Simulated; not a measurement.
# Ru4S3, a composed functional: a self-consistent calculation at fixed positions

Program: an electronic-structure code (development build), plane waves with its own PAW datasets. The cell is a known structure type with other elements put in, at an estimated volume. It was generated, and needn't be a real material.

## Input

Lengths are in Å, energies in eV and positions fractional. Keys for the starting density, mixing and convergence are left out.

```yaml
crystal:
  lattice:
    - [1.75212059, 3.03475683, 0.0]
    - [-1.75212059, 3.03475683, 0.0]
    - [0.0, -2.02317089, 11.03061444]
  atoms:
    - { symbol: Ru, position: [0.142, 0.142, 0.426] }
    - { symbol: Ru, position: [0.858, 0.858, 0.574] }
    - { symbol: Ru, position: [0.287, 0.287, 0.861] }
    - { symbol: Ru, position: [0.713, 0.713, 0.139] }
    - { symbol: S, position: [0.0, 0.0, 0.0] }
    - { symbol: S, position: [0.426, 0.426, 0.278] }
    - { symbol: S, position: [0.574, 0.574, 0.722] }
kpoints:
  mp_grid: { grid: [6, 6, 2], shift: [0.5, 0.5, 0.0] }
magnetization:
  spin_polarized: false
scf:
  occupations: { method: fermi_dirac }
  lower_state_search: "off"
hamiltonian:
  pseudopotentials: { kind: paw }
  xc: { exchange: { b88: 0.34, slater: 0.66 }, correlation: pbe }
basis:
  ecutwfc: 420
```

## Result

- Free energy: -25697.8525 eV per cell, -3671.1218 eV per atom (its zero depends on the PAW datasets)
- Energy extrapolated to zero smearing: -25697.5607 eV per cell
- Valence electrons: 82
- k-points at the start of the run: 24
- Spin: not polarised

Electrons near each atom are the smooth valence density's integral over a sphere (radii in Å: Ru 1.40, S 1.32). The spheres may overlap, only waves up to 11 Å⁻¹ are summed, and the values aren't ionic charges.

| Atom | Electrons |
|---|---|
| Ru 1 | 14.94 |
| Ru 2 | 14.94 |
| Ru 3 | 14.95 |
| Ru 4 | 14.95 |
| S 5 | 5.39 |
| S 6 | 5.33 |
| S 7 | 5.33 |

Long-wave Fourier components of the smooth valence density, as its integral over the cell times exp(-iG·r), in electrons:

| h k l | d, Å | Re | Im |
|---|---|---|---|
| 0 0 1 | 11.031 | -4.08 | 0.00 |
| 0 0 2 | 5.515 | 7.46 | 0.00 |
| 0 0 3 | 3.677 | -16.8 | 0.00 |
| 0 1 0 | 3.022 | 5.64 | 0.00 |
| 1 1 -1 | 3.022 | 5.64 | 0.00 |
| 1 0 0 | 3.022 | 5.64 | 0.00 |
| 1 1 0 | 2.985 | -15.7 | 0.00 |
| 0 1 -1 | 2.985 | -15.7 | 0.00 |
| 1 0 -1 | 2.985 | -15.7 | 0.00 |
| 0 1 1 | 2.849 | -4.65 | 0.00 |
| 1 0 1 | 2.849 | -4.65 | 0.00 |
| 1 1 -2 | 2.849 | -4.65 | 0.00 |
| 0 1 -2 | 2.759 | -15.5 | 0.00 |
| 1 1 1 | 2.759 | -15.5 | 0.00 |

This state isn't known to be the ground state.
